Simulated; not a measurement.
# Ni2HoSi2, r2SCAN: a self-consistent calculation at fixed positions

Program: an electronic-structure code (development build), plane waves with its own PAW datasets. The cell is strained, with displaced atoms. It was generated, and needn't be a real material.

## Input

Lengths are in Å, energies in eV and positions fractional. Keys for the starting density, mixing and convergence are left out.

```yaml
crystal:
  lattice:
    - [-0.07464, 3.913475, -0.017422]
    - [4.007109, -0.07464, 0.010257]
    - [1.953827, 1.940492, -4.838112]
  atoms:
    - { symbol: Ni, position: [0.710485, 0.240551, 0.505321] }
    - { symbol: Ni, position: [0.240863, 0.770337, 0.48124] }
    - { symbol: Ho, position: [0.947985, 0.02353, 0.997384] }
    - { symbol: Si, position: [0.418387, 0.362624, 0.208734] }
    - { symbol: Si, position: [0.644441, 0.642021, 0.768987] }
kpoints:
  mp_grid: { grid: [5, 5, 4], shift: [0.5, 0.0, 0.0] }
magnetization:
  spin_polarized: false
scf:
  occupations: { method: fermi_dirac, width: 0.0206 }
  lower_state_search: standard
hamiltonian:
  pseudopotentials: { kind: paw }
  xc: r2scan
basis:
  ecutwfc: 500
```

## Result

- Free energy: -24299.2456 eV per cell, -4859.8491 eV per atom (its zero depends on the PAW datasets)
- Energy extrapolated to zero smearing: -24299.2293 eV per cell
- Valence electrons: 65
- k-points at the start of the run: 51
- Spin: not polarised

Electrons near each atom are the smooth valence density's integral over a sphere (radii in Å: Ni 1.38, Ho 1.40, Si 1.40). The spheres may overlap, only waves up to 11 Å⁻¹ are summed, and the values aren't ionic charges.

| Atom | Electrons |
|---|---|
| Ni 1 | 17.83 |
| Ni 2 | 17.85 |
| Ho 3 | 19.03 |
| Si 4 | 3.92 |
| Si 5 | 3.89 |

Long-wave Fourier components of the smooth valence density, as the integral over the cell of the density times exp(-iG·r), in electrons:

| h k l | d, Å | Re | Im |
|---|---|---|---|
| 0 0 1 | 4.834 | -13.7 | -1.00 |
| 0 1 0 | 3.707 | 15.7 | -2.35 |
| 0 1 1 | 3.694 | 11.6 | -2.21 |
| 1 0 1 | 3.637 | 12.2 | 5.64 |
| 1 0 0 | 3.615 | 9.03 | 5.01 |
| 1 -1 0 | 2.852 | -12.8 | 0.62 |
| 1 1 1 | 2.747 | -11.6 | -1.97 |
| 0 1 -1 | 2.517 | 8.15 | -1.67 |
| 0 1 2 | 2.505 | 10.5 | -1.39 |
| 1 0 2 | 2.498 | 12.8 | 4.41 |
| 1 0 -1 | 2.477 | 15.7 | 3.88 |
| 1 -1 1 | 2.467 | 34.0 | 11.0 |
| 1 -1 -1 | 2.446 | 34.6 | 8.50 |
| 0 0 2 | 2.417 | 34.3 | 2.26 |

This state isn't known to be the ground state. Spin polarisation was switched off, and a magnetic state may lie much lower.
